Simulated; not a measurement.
# F6BaPb, a composed functional: a self-consistent calculation at fixed positions

Program: an electronic-structure code (development build), plane waves with its own PAW datasets. The cell is a slab in vacuum. It was generated, and needn't be a real material.

## Input

Lengths are in Å, energies in eV and positions fractional. Keys for the starting density, mixing and convergence are left out.

```yaml
crystal:
  lattice:
    - [7.616172, 0.0, 0.0]
    - [-0.077092, -5.049919, 0.0]
    - [0.0, 0.0, 14.320237]
  atoms:
    - { symbol: F, position: [0.75338, 0.86264, 0.009435] }
    - { symbol: F, position: [0.048546, 0.188286, 0.143875] }
    - { symbol: F, position: [0.456899, 0.193225, 0.145214] }
    - { symbol: F, position: [0.751978, 0.017097, 0.214224] }
    - { symbol: F, position: [0.045566, 0.689586, 0.083376] }
    - { symbol: F, position: [0.460064, 0.679328, 0.08403] }
    - { symbol: Ba, position: [0.751992, 0.441188, 0.107774] }
    - { symbol: Pb, position: [0.257264, 0.938946, 0.112887] }
kpoints:
  mp_grid: { grid: [3, 4, 1], shift: [0.0, 0.0, 0.0] }
magnetization:
  spin_polarized: false
scf:
  occupations: { method: cold, width: 0.0263 }
  lower_state_search: "off"
hamiltonian:
  pseudopotentials: { kind: paw }
  xc: { exchange: { rpbe: 0.73, slater: 0.27 }, correlation: lyp }
basis:
  ecutwfc: 420
```

## Result

- Free energy: -22508.8865 eV per cell, -2813.6108 eV per atom (its zero depends on the PAW datasets)
- Energy extrapolated to zero smearing: -22508.8871 eV per cell
- Valence electrons: 66
- k-points at the start of the run: 7
- Spin: not polarised

Electrons near each atom are the smooth valence density's integral over a sphere (radii in Å: F 0.96, Ba 1.40, Pb 1.40). The spheres may overlap, only waves up to 11 Å⁻¹ are summed, and the values aren't ionic charges.

| Atom | Electrons |
|---|---|
| F 1 | 6.57 |
| F 2 | 6.63 |
| F 3 | 6.66 |
| F 4 | 6.54 |
| F 5 | 6.65 |
| F 6 | 6.65 |
| Ba 7 | 7.33 |
| Pb 8 | 12.05 |

Long-wave Fourier components of the smooth valence density, as the integral over the cell of the density times exp(-iG·r), in electrons:

| h k l | d, Å | Re | Im |
|---|---|---|---|
| 0 0 1 | 14.320 | 46.5 | -39.7 |
| 1 0 0 | 7.615 | -0.32 | 2.50 |
| 0 0 2 | 7.160 | 7.54 | -48.1 |
| 1 0 1 | 6.724 | -0.71 | 0.36 |
| 1 0 -1 | 6.724 | 0.33 | -0.28 |
| 1 0 2 | 5.216 | -7.02 | 0.03 |
| 1 0 -2 | 5.216 | 7.31 | -0.88 |
| 0 1 0 | 5.050 | 14.2 | 5.77 |
| 0 0 3 | 4.773 | -17.7 | -28.4 |
| 0 1 1 | 4.763 | 3.91 | -1.41 |
| 0 1 -1 | 4.763 | 9.76 | 19.2 |
| 1 -1 0 | 4.239 | -0.81 | -3.40 |
| 1 1 0 | 4.179 | 1.26 | -3.06 |
| 0 1 2 | 4.127 | -4.46 | 7.12 |

This state isn't known to be the ground state.
